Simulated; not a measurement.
# Rh4Sr2B4, r2SCAN: a self-consistent calculation at fixed positions

Program: an electronic-structure code (development build), plane waves with its own PAW datasets. The cell is strained, with displaced atoms. It was generated, and needn't be a real material.

## Input

Lengths are in Å, energies in eV and positions fractional. Keys for the starting density, mixing and convergence are left out.

```yaml
crystal:
  lattice:
    - [-0.000115, 4.608321, 2.922954]
    - [-0.053717, -4.660451, 3.004766]
    - [5.322545, 0.056496, -3.011823]
  atoms:
    - { symbol: Rh, position: [0.375452, 0.373071, 0.740762] }
    - { symbol: Rh, position: [0.619873, 0.627717, 0.256502] }
    - { symbol: Rh, position: [0.384702, 0.886184, 0.756227] }
    - { symbol: Rh, position: [0.117653, 0.616795, 0.239802] }
    - { symbol: Sr, position: [0.996637, 0.003522, 0.0017] }
    - { symbol: Sr, position: [0.753424, 0.245082, 0.5041] }
    - { symbol: B, position: [0.333196, 0.675052, 0.005307] }
    - { symbol: B, position: [0.664296, 0.325973, 0.995183] }
    - { symbol: B, position: [0.424974, 0.576814, 0.499986] }
    - { symbol: B, position: [0.067216, 0.92124, 0.501969] }
kpoints:
  mp_grid: { grid: [4, 4, 4], shift: [0.5, 0.5, 0.5] }
magnetization:
  spin_polarized: false
scf:
  occupations: { method: fermi_dirac }
  lower_state_search: "off"
hamiltonian:
  pseudopotentials: { kind: paw }
  xc: r2scan
basis:
  ecutwfc: 500
```

## Result

- Free energy: -33403.7971 eV per cell, -3340.3797 eV per atom (its zero depends on the PAW datasets)
- Energy extrapolated to zero smearing: -33403.7622 eV per cell
- Valence electrons: 100
- k-points at the start of the run: 32
- Spin: not polarised

Electrons near each atom are the smooth valence density's integral over a sphere (radii in Å: Rh 1.40, Sr 1.40, B 1.15). The spheres may overlap, only waves up to 11 Å⁻¹ are summed, and the values aren't ionic charges.

| Atom | Electrons |
|---|---|
| Rh 1 | 16.83 |
| Rh 2 | 16.89 |
| Rh 3 | 16.80 |
| Rh 4 | 16.80 |
| Sr 5 | 8.14 |
| Sr 6 | 8.14 |
| B 7 | 3.05 |
| B 8 | 3.15 |
| B 9 | 3.08 |
| B 10 | 3.04 |

Long-wave Fourier components of the smooth valence density, as its integral over the cell times exp(-iG·r), in electrons:

| h k l | d, Å | Re | Im |
|---|---|---|---|
| 0 0 1 | 5.295 | 0.06 | 0.14 |
| 1 -1 0 | 4.634 | 0.22 | 1.11 |
| 0 1 -1 | 4.584 | -14.9 | -14.8 |
| 0 1 0 | 4.508 | -13.9 | 13.3 |
| 1 0 -1 | 4.503 | -13.0 | 14.6 |
| 1 0 0 | 4.471 | -15.0 | -13.6 |
| 1 -1 1 | 3.507 | 5.59 | -0.33 |
| 1 -1 -1 | 3.468 | 3.42 | 0.07 |
| 1 1 -1 | 2.963 | 0.02 | 0.50 |
| 0 1 -2 | 2.919 | 19.0 | -19.0 |
| 1 0 -2 | 2.887 | 19.9 | 18.9 |
| 1 0 1 | 2.862 | 17.9 | -18.9 |
| 0 1 1 | 2.861 | 18.7 | 19.2 |
| 1 -2 1 | 2.682 | -6.67 | -7.90 |

This state isn't known to be the ground state.
